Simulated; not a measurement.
# S6Lu3Cs3, a composed functional: a self-consistent calculation at fixed positions

Program: an electronic-structure code (development build), plane waves with its own PAW datasets. The cell is a slab in vacuum. It was generated, and needn't be a real material.

## Input

Lengths are in Å, energies in eV and positions fractional. Keys for the starting density, mixing and convergence are left out.

```yaml
crystal:
  lattice:
    - [7.962972, 0.0, 0.0]
    - [-0.87415, -3.752693, 0.0]
    - [0.0, 0.0, 21.099656]
  atoms:
    - { symbol: S, position: [0.602007, 0.688432, 0.13937] }
    - { symbol: S, position: [0.529168, 0.227521, 0.324466] }
    - { symbol: S, position: [0.503242, 0.739172, 0.48891] }
    - { symbol: S, position: [0.246756, 0.008936, 0.056364] }
    - { symbol: S, position: [0.173929, 0.535856, 0.239034] }
    - { symbol: S, position: [0.099417, 0.038908, 0.404301] }
    - { symbol: Lu, position: [0.509173, 0.552921, 0.024122] }
    - { symbol: Lu, position: [0.376268, 0.092119, 0.198801] }
    - { symbol: Lu, position: [0.320355, 0.594884, 0.376783] }
    - { symbol: Cs, position: [0.927442, 0.32794, 0.126418] }
    - { symbol: Cs, position: [0.846298, 0.841034, 0.290136] }
    - { symbol: Cs, position: [0.782705, 0.351155, 0.450099] }
kpoints:
  mp_grid: { grid: [3, 5, 1], shift: [0.0, 0.0, 0.0] }
magnetization:
  spin_polarized: false
scf:
  occupations: { method: methfessel_paxton, width: 0.1185 }
  lower_state_search: "off"
hamiltonian:
  pseudopotentials: { kind: paw }
  xc: { exchange: { rpbe: 0.69, rpw86: 0.31 }, correlation: pbe }
basis:
  ecutwfc: 420
```

## Result

- Free energy: -66838.3273 eV per cell, -5569.8606 eV per atom (its zero depends on the PAW datasets)
- Energy extrapolated to zero smearing: -66838.3248 eV per cell
- Valence electrons: 138
- k-points at the start of the run: 8
- Spin: not polarised

Electrons near each atom are the smooth valence density's integral over a sphere (radii in Å: S 1.32, Lu 1.40, Cs 1.40). The spheres may overlap, only waves up to 11 Å⁻¹ are summed, and the values aren't ionic charges.

| Atom | Electrons |
|---|---|
| S 1 | 5.42 |
| S 2 | 5.40 |
| S 3 | 5.12 |
| S 4 | 5.24 |
| S 5 | 5.44 |
| S 6 | 5.42 |
| Lu 7 | 22.70 |
| Lu 8 | 22.74 |
| Lu 9 | 22.82 |
| Cs 10 | 6.75 |
| Cs 11 | 6.75 |
| Cs 12 | 6.76 |

Long-wave Fourier components of the smooth valence density, as the integral over the cell of the density times exp(-iG·r), in electrons:

| h k l | d, Å | Re | Im |
|---|---|---|---|
| 0 0 1 | 21.100 | 6.36 | -83.4 |
| 0 0 2 | 10.550 | 5.56 | 3.58 |
| 1 0 0 | 7.755 | -45.2 | -28.6 |
| 1 0 1 | 7.279 | -41.3 | 24.0 |
| 1 0 -1 | 7.279 | 7.56 | -16.4 |
| 0 0 3 | 7.033 | 11.0 | -26.7 |
| 1 0 2 | 6.249 | -4.49 | 18.3 |
| 1 0 -2 | 6.249 | -21.7 | 5.93 |
| 0 0 4 | 5.275 | 1.60 | 8.28 |
| 1 0 3 | 5.210 | -14.9 | -0.02 |
| 1 0 -3 | 5.210 | -7.81 | -11.2 |
| 1 0 4 | 4.362 | -2.86 | 12.4 |
| 1 0 -4 | 4.362 | -27.0 | 11.2 |
| 0 0 5 | 4.220 | 37.9 | -5.66 |

This state isn't known to be the ground state.
